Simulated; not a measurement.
# Tm2Cd4, r2SCAN: a self-consistent calculation at fixed positions

Program: an electronic-structure code (development build), plane waves with its own PAW datasets. The cell matches entry 1524584 of the Crystallography Open Database, at 1.021 times its volume per atom.

## Input

Lengths are in Å, energies in eV and positions fractional. Keys for the starting density, mixing and convergence are left out.

```yaml
crystal:
  lattice:
    - [2.45714261, 4.25589185, 0.0]
    - [7.37142784, -4.25589185, 0.0]
    - [0.0, 0.0, 3.43697858]
  atoms:
    - { symbol: Tm, position: [0.0, 0.0, 0.0], spin: 2.0 }
    - { symbol: Tm, position: [0.5, 0.5, 0.0], spin: -2.0 }
    - { symbol: Cd, position: [0.0, 0.3333, 0.42] }
    - { symbol: Cd, position: [0.5, 0.8333, 0.42] }
    - { symbol: Cd, position: [0.0, 0.6667, 0.58] }
    - { symbol: Cd, position: [0.5, 0.1667, 0.58] }
kpoints:
  mp_grid: { grid: [4, 2, 5], shift: [0.0, 0.0, 0.0] }
magnetization:
  spin_polarized: true
scf:
  occupations: { method: fermi_dirac }
hamiltonian:
  pseudopotentials: { kind: paw }
  xc: r2scan
basis:
  ecutwfc: 500
```

## Result

- Free energy: -58920.4307 eV per cell, -9820.0718 eV per atom (its zero depends on the PAW datasets)
- Energy extrapolated to zero smearing: -58920.3110 eV per cell
- Valence electrons: 126
- k-points at the start of the run: 22 (the crystal's symmetry wasn't imposed)
- Spin: collinear
- Total spin moment of the cell: about 0.0 μB

Electrons near each atom are the smooth valence density's integral over a sphere (radii in Å: Tm 1.40, Cd 1.40). The spheres may overlap, only waves up to 11 Å⁻¹ are summed, and the values aren't ionic charges. The spin moments are the program's own, from other spheres that don't overlap.

| Atom | Electrons | Spin moment, μB |
|---|---|---|
| Tm 1 | 20.73 | 1.53 |
| Tm 2 | 20.73 | -1.53 |
| Cd 3 | 18.84 | 0.00 |
| Cd 4 | 18.84 | 0.00 |
| Cd 5 | 18.84 | 0.00 |
| Cd 6 | 18.84 | 0.00 |

Long-wave Fourier components of the smooth valence density, as the integral over the cell of the density times exp(-iG·r), in electrons:

| h k l | d, Å | Re | Im |
|---|---|---|---|
| 0 2 0 | 4.256 | 4.47 | 0.00 |
| 1 1 0 | 4.256 | 4.51 | 0.00 |
| 1 -1 0 | 4.256 | 4.52 | 0.00 |
| 0 0 1 | 3.437 | -17.8 | 0.00 |
| 0 2 1 | 2.674 | 71.5 | 0.00 |
| 0 2 -1 | 2.674 | 30.3 | 0.00 |
| 1 1 1 | 2.674 | 30.2 | 0.00 |
| 1 1 -1 | 2.674 | 71.5 | 0.00 |
| 1 -1 1 | 2.674 | 71.5 | 0.00 |
| 1 -1 -1 | 2.674 | 30.2 | 0.00 |
| 1 3 0 | 2.457 | 73.3 | 0.00 |
| 1 -3 0 | 2.457 | 73.4 | 0.00 |
| 2 0 0 | 2.457 | 73.3 | 0.00 |
| 0 4 0 | 2.128 | 4.95 | 0.00 |

This state isn't known to be the ground state. An open f shell has many self-consistent states, and a run often ends in a higher one.
